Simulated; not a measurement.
# ZnReF3, PBE with spin-orbit coupling: a self-consistent calculation at fixed positions

Program: an electronic-structure code (development build), plane waves with its own PAW datasets. The cell is a known structure type with other elements put in, at an estimated volume. It was generated, and needn't be a real material.

## Input

Lengths are in Å, energies in eV and positions fractional. Keys for the starting density, mixing and convergence are left out.

```yaml
crystal:
  lattice:
    - [3.836448, 0.0, 0.0]
    - [0.0, 3.836448, 0.0]
    - [0.0, 0.0, 3.836448]
  atoms:
    - { symbol: Zn, position: [0.5, 0.5, 0.5] }
    - { symbol: Re, position: [0.0, 0.0, 0.0], spin: 2, spin_axis: [-0.13149, 0.5087, -0.85084] }
    - { symbol: F, position: [0.5, 0.5, 0.0] }
    - { symbol: F, position: [0.0, 0.5, 0.5] }
    - { symbol: F, position: [0.5, 0.0, 0.5] }
kpoints:
  mp_grid: { grid: [5, 5, 5], shift: [0.0, 0.0, 0.0] }
magnetization:
  noncollinear: true
  spin_orbit: true
scf:
  occupations: { method: gaussian, width: 0.0333 }
hamiltonian:
  pseudopotentials: { kind: paw_fr }
  xc: pbe
basis:
  ecutwfc: 420
```

## Result

- Free energy: -16632.1394 eV per cell, -3326.4279 eV per atom (its zero depends on the PAW datasets)
- Energy extrapolated to zero smearing: -16632.1390 eV per cell
- Valence electrons: 48
- k-points at the start of the run: 63
- Spin: spinor wavefunctions
- Total spin moment of the cell: about (-0.2, -0.1, -4.9) μB

Electrons near each atom are the smooth valence density's integral over a sphere (radii in Å: Zn 1.40, Re 1.40, F 0.96). The spheres may overlap, only waves up to 11 Å⁻¹ are summed, and the values aren't ionic charges. The spin moments are the program's own, under a smooth weight round each atom that overlaps its neighbours', so an atom can show some of a neighbour's spin and they needn't add up to the total.

| Atom | Electrons | Spin moment (x, y, z), μB |
|---|---|---|
| Zn 1 | 12.57 | 0.00, 0.00, -0.04 |
| Re 2 | 12.98 | -0.10, -0.03, -3.07 |
| F 3 | 6.77 | -0.01, 0.00, -0.22 |
| F 4 | 6.77 | -0.01, 0.00, -0.21 |
| F 5 | 6.77 | -0.01, 0.00, -0.21 |

Long-wave Fourier components of the smooth valence density, as its integral over the cell times exp(-iG·r), in electrons:

| h k l | d, Å | Re | Im |
|---|---|---|---|
| 0 0 1 | 3.836 | -5.25 | 0.00 |
| 0 1 0 | 3.836 | -5.26 | 0.00 |
| 1 0 0 | 3.836 | -5.26 | 0.00 |
| 0 1 1 | 2.713 | 10.2 | 0.00 |
| 0 1 -1 | 2.713 | 10.2 | 0.00 |
| 1 0 1 | 2.713 | 10.2 | 0.00 |
| 1 0 -1 | 2.713 | 10.2 | 0.00 |
| 1 1 0 | 2.713 | 10.2 | 0.00 |
| 1 -1 0 | 2.713 | 10.2 | 0.00 |
| 1 1 1 | 2.215 | 11.8 | 0.00 |
| 1 1 -1 | 2.215 | 11.8 | 0.00 |
| 1 -1 1 | 2.215 | 11.8 | 0.00 |
| 1 -1 -1 | 2.215 | 11.8 | 0.00 |
| 0 0 2 | 1.918 | 22.1 | 0.00 |

This state isn't known to be the ground state.
